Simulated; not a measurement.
# K4Nd2Au2, r2SCAN: a self-consistent calculation at fixed positions

Program: an electronic-structure code (development build), plane waves with its own PAW datasets. The cell is a known structure type with other elements put in, at an estimated volume. It was generated, and needn't be a real material.

## Input

Lengths are in Å, energies in eV and positions fractional. Keys for the starting density, mixing and convergence are left out.

```yaml
crystal:
  lattice:
    - [4.710016, 0.0, 0.0]
    - [0.0, 4.710016, 0.0]
    - [0.0, 0.0, 10.090405]
  atoms:
    - { symbol: K, position: [0.25, 0.25, 0.8174] }
    - { symbol: K, position: [0.75, 0.75, 0.1826] }
    - { symbol: Nd, position: [0.75, 0.75, 0.7617] }
    - { symbol: Nd, position: [0.25, 0.25, 0.2383] }
    - { symbol: K, position: [0.75, 0.25, 0.5] }
    - { symbol: K, position: [0.25, 0.75, 0.5] }
    - { symbol: Au, position: [0.75, 0.25, 0.0] }
    - { symbol: Au, position: [0.25, 0.75, 0.0] }
kpoints:
  mp_grid: { grid: [4, 4, 2], shift: [0.5, 0.5, 0.5] }
magnetization:
  spin_polarized: false
scf:
  occupations: { method: cold, width: 0.0431 }
hamiltonian:
  pseudopotentials: { kind: paw }
  xc: r2scan
basis:
  ecutwfc: 500
```

## Result

- Free energy: -47176.7209 eV per cell, -5897.0901 eV per atom (its zero depends on the PAW datasets)
- Energy extrapolated to zero smearing: -47176.7188 eV per cell
- Valence electrons: 102
- k-points at the start of the run: 16 (the crystal's symmetry wasn't imposed)
- Spin: not polarised

Electrons near each atom are the smooth valence density's integral over a sphere (radii in Å: K 1.40, Nd 1.40, Au 1.40). The spheres may overlap, only waves up to 11 Å⁻¹ are summed, and the values aren't ionic charges.

| Atom | Electrons |
|---|---|
| K 1 | 8.03 |
| K 2 | 8.03 |
| Nd 3 | 11.56 |
| Nd 4 | 11.56 |
| K 5 | 7.95 |
| K 6 | 7.95 |
| Au 7 | 17.86 |
| Au 8 | 17.86 |

Long-wave Fourier components of the smooth valence density, as its integral over the cell times exp(-iG·r), in electrons:

| h k l | d, Å | Re | Im |
|---|---|---|---|
| 0 0 1 | 10.090 | 28.4 | 0.00 |
| 0 0 2 | 5.045 | 16.2 | 0.00 |
| 0 1 1 | 4.268 | -6.49 | 0.00 |
| 0 1 -1 | 4.268 | 6.49 | 0.00 |
| 1 0 1 | 4.268 | -6.48 | 0.01 |
| 1 0 -1 | 4.268 | 6.48 | -0.01 |
| 0 1 2 | 3.443 | 6.16 | 0.00 |
| 0 1 -2 | 3.443 | -6.16 | 0.00 |
| 1 0 2 | 3.443 | 6.16 | -0.04 |
| 1 0 -2 | 3.443 | -6.16 | 0.04 |
| 0 0 3 | 3.364 | 1.04 | 0.00 |
| 1 1 0 | 3.330 | 10.9 | -0.02 |
| 1 -1 0 | 3.330 | -10.9 | 0.02 |
| 1 1 1 | 3.163 | 8.93 | 0.00 |

This state isn't known to be the ground state.
